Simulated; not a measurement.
# S8Ti4Cr2, a composed functional: a self-consistent calculation at fixed positions

Program: an electronic-structure code (development build), plane waves with its own PAW datasets. The cell is a known structure type with other elements put in, at an estimated volume. It was generated, and needn't be a real material.

## Input

Lengths are in Å, energies in eV and positions fractional. Keys for the starting density, mixing and convergence are left out.

```yaml
crystal:
  lattice:
    - [0.0, 4.93751375, 4.93751375]
    - [4.93751375, 0.0, 4.93751375]
    - [4.93751375, 4.93751375, 0.0]
  atoms:
    - { symbol: S, position: [0.375, 0.375, 0.375] }
    - { symbol: S, position: [0.375, 0.875, 0.875] }
    - { symbol: S, position: [0.375, 0.375, 0.875] }
    - { symbol: S, position: [0.875, 0.375, 0.875] }
    - { symbol: S, position: [0.875, 0.375, 0.375] }
    - { symbol: S, position: [0.875, 0.875, 0.875] }
    - { symbol: S, position: [0.375, 0.875, 0.375] }
    - { symbol: S, position: [0.875, 0.875, 0.375] }
    - { symbol: Ti, position: [0.625, 0.625, 0.625] }
    - { symbol: Ti, position: [0.125, 0.625, 0.625] }
    - { symbol: Ti, position: [0.625, 0.625, 0.125] }
    - { symbol: Ti, position: [0.625, 0.125, 0.625] }
    - { symbol: Cr, position: [0.0, 0.0, 0.0] }
    - { symbol: Cr, position: [0.25, 0.25, 0.25] }
kpoints:
  mp_grid: { grid: [3, 3, 3], shift: [0.0, 0.0, 0.0] }
magnetization:
  spin_polarized: false
scf:
  occupations: { method: tetrahedron }
  lower_state_search: "off"
hamiltonian:
  pseudopotentials: { kind: paw }
  xc: { exchange: pbe, correlation: pbe }
basis:
  ecutwfc: 420
```

## Result

- Free energy: -23983.5151 eV per cell, -1713.1082 eV per atom (its zero depends on the PAW datasets)
- Valence electrons: 124
- k-points at the start of the run: 4
- Spin: not polarised

Electrons near each atom are the smooth valence density's integral over a sphere (radii in Å: S 1.32, Ti 1.40, Cr 1.40). The spheres may overlap, only waves up to 11 Å⁻¹ are summed, and the values aren't ionic charges.

| Atom | Electrons |
|---|---|
| S 1 | 5.60 |
| S 2 | 5.60 |
| S 3 | 5.60 |
| S 4 | 5.60 |
| S 5 | 5.60 |
| S 6 | 5.60 |
| S 7 | 5.60 |
| S 8 | 5.60 |
| Ti 9 | 11.03 |
| Ti 10 | 11.03 |
| Ti 11 | 11.03 |
| Ti 12 | 11.03 |
| Cr 13 | 14.16 |
| Cr 14 | 14.16 |

Long-wave Fourier components of the smooth valence density, as its integral over the cell times exp(-iG·r), in electrons:

| h k l | d, Å | Re | Im |
|---|---|---|---|
| 0 0 1 | 5.701 | -2.06 | 2.06 |
| 0 1 0 | 5.701 | -2.06 | 2.06 |
| 1 0 0 | 5.701 | -2.06 | 2.06 |
| 1 1 1 | 5.701 | -2.06 | -2.06 |
| 0 1 -1 | 3.491 | 20.5 | 0.00 |
| 1 0 -1 | 3.491 | 20.5 | 0.00 |
| 1 1 2 | 3.491 | 20.5 | 0.00 |
| 1 2 1 | 3.491 | 20.5 | 0.00 |
| 1 -1 0 | 3.491 | 20.5 | 0.00 |
| 2 1 1 | 3.491 | 20.5 | 0.00 |
| 0 1 2 | 2.977 | 19.6 | 19.6 |
| 0 2 1 | 2.977 | 19.6 | 19.6 |
| 1 0 2 | 2.977 | 19.6 | 19.6 |
| 1 1 -1 | 2.977 | 19.6 | -19.6 |

This state isn't known to be the ground state.
